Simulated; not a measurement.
# C2Cl6, r2SCAN: a self-consistent calculation at fixed positions

Program: an electronic-structure code (development build), plane waves with its own PAW datasets. The system is an isolated atom, molecule or cluster in a periodic box.

## Input

Lengths are in Å, energies in eV and positions fractional. Keys for the starting density, mixing and convergence are left out.

```yaml
crystal:
  lattice:
    - [14.105254, 0.0, 0.0]
    - [0.0, 14.704949, 0.0]
    - [0.0, 0.0, 15.18534]
  atoms:
    - { symbol: C, position: [0.493275464, 0.473665385, 0.460241825] }
    - { symbol: C, position: [0.504428514, 0.528744535, 0.540378452] }
    - { symbol: Cl, position: [0.453480443, 0.53910042, 0.36838443] }
    - { symbol: Cl, position: [0.412157596, 0.380419051, 0.474023921] }
    - { symbol: Cl, position: [0.603407152, 0.422409194, 0.427070684] }
    - { symbol: Cl, position: [0.588440432, 0.619580949, 0.523455265] }
    - { symbol: Cl, position: [0.396592848, 0.577143009, 0.572564501] }
    - { symbol: Cl, position: [0.546561646, 0.462606612, 0.63161557] }
kpoints:
  mp_grid: { grid: [1, 1, 1], shift: [0.0, 0.0, 0.0] }
magnetization:
  spin_polarized: false
scf:
  occupations: { method: fixed }
  lower_state_search: "off"
hamiltonian:
  pseudopotentials: { kind: paw }
  xc: r2scan
basis:
  ecutwfc: 500
```

## Result

- Free energy: -7005.7996 eV per cell, -875.7249 eV per atom (its zero depends on the PAW datasets)
- Valence electrons: 50
- k-points at the start of the run: 1
- Spin: not polarised

Electrons near each atom are the smooth valence density's integral over a sphere (radii in Å: C 1.06, Cl 1.28). The spheres may overlap, only waves up to 11 Å⁻¹ are summed, and the values aren't ionic charges.

| Atom | Electrons |
|---|---|
| C 1 | 4.31 |
| C 2 | 4.35 |
| Cl 3 | 6.34 |
| Cl 4 | 6.32 |
| Cl 5 | 6.33 |
| Cl 6 | 6.32 |
| Cl 7 | 6.38 |
| Cl 8 | 6.33 |

Long-wave Fourier components of the smooth valence density, as its integral over the cell times exp(-iG·r), in electrons:

| h k l | d, Å | Re | Im |
|---|---|---|---|
| 0 0 1 | 15.185 | -42.4 | -0.11 |
| 0 1 0 | 14.705 | -42.8 | 0.10 |
| 1 0 0 | 14.105 | -43.0 | -0.02 |
| 0 1 1 | 10.564 | 33.7 | -0.03 |
| 0 1 -1 | 10.564 | 38.0 | -0.16 |
| 1 0 1 | 10.335 | 35.9 | 0.10 |
| 1 0 -1 | 10.335 | 36.7 | -0.08 |
| 1 1 0 | 10.179 | 36.8 | -0.07 |
| 1 -1 0 | 10.179 | 37.2 | 0.12 |
| 1 1 1 | 8.455 | -28.3 | 0.02 |
| 1 1 -1 | 8.455 | -32.1 | 0.10 |
| 1 -1 1 | 8.455 | -32.6 | -0.17 |
| 1 -1 -1 | 8.455 | -30.6 | -0.05 |
| 0 0 2 | 7.593 | 24.7 | 0.19 |

This state isn't known to be the ground state.
